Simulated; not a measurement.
# Ag2Te4Ga2, a composed functional: a self-consistent calculation at fixed positions

Program: an electronic-structure code (development build), plane waves with its own PAW datasets. The cell matches entry 1509354 of the Crystallography Open Database, at 1.048 times its volume per atom.

## Input

Lengths are in Å, energies in eV and positions fractional. Keys for the starting density, mixing and convergence are left out.

```yaml
crystal:
  lattice:
    - [0.0, 6.387575, 0.0]
    - [6.387575, 0.0, 0.0]
    - [3.193788, 3.193788, -6.064539]
  atoms:
    - { symbol: Ag, position: [0.0, 0.0, 0.0] }
    - { symbol: Ag, position: [0.75, 0.25, 0.5] }
    - { symbol: Te, position: [0.375, 0.385, 0.75] }
    - { symbol: Te, position: [0.615, 0.125, 0.25] }
    - { symbol: Te, position: [0.875, 0.865, 0.75] }
    - { symbol: Te, position: [0.135, 0.625, 0.25] }
    - { symbol: Ga, position: [0.5, 0.5, 0.0] }
    - { symbol: Ga, position: [0.25, 0.75, 0.5] }
kpoints:
  mp_grid: { grid: [3, 3, 3], shift: [0.0, 0.0, 0.0] }
magnetization:
  spin_polarized: false
scf:
  occupations: { method: fermi_dirac }
  lower_state_search: "off"
hamiltonian:
  pseudopotentials: { kind: paw }
  xc:
    exchange: { pbe: { weight: 1.0, kappa: 1.258, mu: 0.2087 } }
    correlation: lyp
basis:
  ecutwfc: 420
```

## Result

- Free energy: -50623.7692 eV per cell, -6327.9711 eV per atom (its zero depends on the PAW datasets)
- Energy extrapolated to zero smearing: -50623.7613 eV per cell
- Valence electrons: 128
- k-points at the start of the run: 6
- Spin: not polarised

Electrons near each atom are the smooth valence density's integral over a sphere (radii in Å: Ag 1.40, Te 1.40, Ga 1.40). The spheres may overlap, only waves up to 11 Å⁻¹ are summed, and the values aren't ionic charges.

| Atom | Electrons |
|---|---|
| Ag 1 | 18.12 |
| Ag 2 | 18.12 |
| Te 3 | 14.19 |
| Te 4 | 14.19 |
| Te 5 | 14.19 |
| Te 6 | 14.19 |
| Ga 7 | 11.95 |
| Ga 8 | 11.95 |

Long-wave Fourier components of the smooth valence density, as its integral over the cell times exp(-iG·r), in electrons:

| h k l | d, Å | Re | Im |
|---|---|---|---|
| 0 1 0 | 5.652 | 4.14 | -4.14 |
| 0 1 1 | 5.652 | 4.14 | 4.14 |
| 1 0 0 | 5.652 | 4.14 | 4.14 |
| 1 0 1 | 5.652 | 4.14 | -4.14 |
| 1 1 0 | 3.622 | 48.3 | 43.4 |
| 1 1 2 | 3.622 | 48.3 | -43.4 |
| 1 -1 1 | 3.622 | 48.3 | 43.4 |
| 1 -1 -1 | 3.622 | 48.3 | -43.4 |
| 0 1 2 | 3.416 | 5.11 | -5.11 |
| 1 0 2 | 3.416 | 5.11 | 5.11 |
| 0 1 -1 | 3.416 | 5.11 | 5.11 |
| 1 0 -1 | 3.416 | 5.11 | -5.11 |
| 0 2 1 | 3.194 | 5.60 | 0.00 |
| 2 0 1 | 3.194 | 5.60 | 0.00 |

This state isn't known to be the ground state.
